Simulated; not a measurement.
# Ni3BiSi4, a composed functional: a self-consistent calculation at fixed positions

Program: an electronic-structure code (development build), plane waves with its own PAW datasets. The cell is a crystal's, with a point defect. It was generated, and needn't be a real material.

## Input

Lengths are in Å, energies in eV and positions fractional. Keys for the starting density, mixing and convergence are left out.

```yaml
crystal:
  lattice:
    - [5.393246, 4.550791, 0.050297]
    - [1.88331, -4.653742, 0.025142]
    - [-0.06908, 0.009229, -6.8846]
  atoms:
    - { symbol: Ni, position: [0.052595, 0.777688, 0.779348] }
    - { symbol: Bi, position: [0.565539, 0.256051, 0.750352] }
    - { symbol: Ni, position: [0.427334, 0.689755, 0.250689] }
    - { symbol: Ni, position: [0.934337, 0.187007, 0.253113] }
    - { symbol: Si, position: [0.233887, 0.401632, 0.748926] }
    - { symbol: Si, position: [0.716112, 0.855088, 0.754805] }
    - { symbol: Si, position: [0.300275, 0.137123, 0.24739] }
    - { symbol: Si, position: [0.799497, 0.628313, 0.233122] }
kpoints:
  mp_grid: { grid: [3, 4, 3], shift: [0.5, 0.0, 0.5] }
magnetization:
  spin_polarized: false
scf:
  occupations: { method: fermi_dirac }
  lower_state_search: "off"
hamiltonian:
  pseudopotentials: { kind: paw }
  xc: { exchange: { rpw86: 0.16, pbe: 0.84 }, correlation: pbe }
basis:
  ecutwfc: 420
```

## Result

- Free energy: -32482.8139 eV per cell, -4060.3517 eV per atom (its zero depends on the PAW datasets)
- Energy extrapolated to zero smearing: -32482.6698 eV per cell
- Valence electrons: 85
- k-points at the start of the run: 19
- Spin: not polarised

Electrons near each atom are the smooth valence density's integral over a sphere (radii in Å: Ni 1.38, Bi 1.40, Si 1.40). The spheres may overlap, only waves up to 11 Å⁻¹ are summed, and the values aren't ionic charges.

| Atom | Electrons |
|---|---|
| Ni 1 | 17.07 |
| Bi 2 | 12.85 |
| Ni 3 | 17.05 |
| Ni 4 | 17.05 |
| Si 5 | 2.79 |
| Si 6 | 2.96 |
| Si 7 | 2.74 |
| Si 8 | 2.70 |

Long-wave Fourier components of the smooth valence density, as its integral over the cell times exp(-iG·r), in electrons:

| h k l | d, Å | Re | Im |
|---|---|---|---|
| 0 0 1 | 6.883 | 3.18 | -4.28 |
| 1 0 0 | 6.706 | 4.18 | -1.05 |
| 1 0 -1 | 4.847 | 2.64 | -4.70 |
| 0 1 0 | 4.771 | 2.04 | 4.99 |
| 1 0 1 | 4.761 | 2.51 | 3.25 |
| 1 -1 0 | 4.627 | -3.16 | 5.49 |
| 0 1 -1 | 3.949 | 5.35 | 1.41 |
| 0 1 1 | 3.894 | -4.74 | 4.73 |
| 1 -1 1 | 3.844 | 47.6 | -7.41 |
| 1 -1 -1 | 3.836 | -48.1 | 0.96 |
| 0 0 2 | 3.442 | -56.9 | 5.63 |
| 1 1 0 | 3.417 | 27.3 | 1.65 |
| 2 0 0 | 3.353 | 31.2 | 7.28 |
| 2 -1 0 | 3.262 | 0.77 | -5.70 |

This state isn't known to be the ground state.
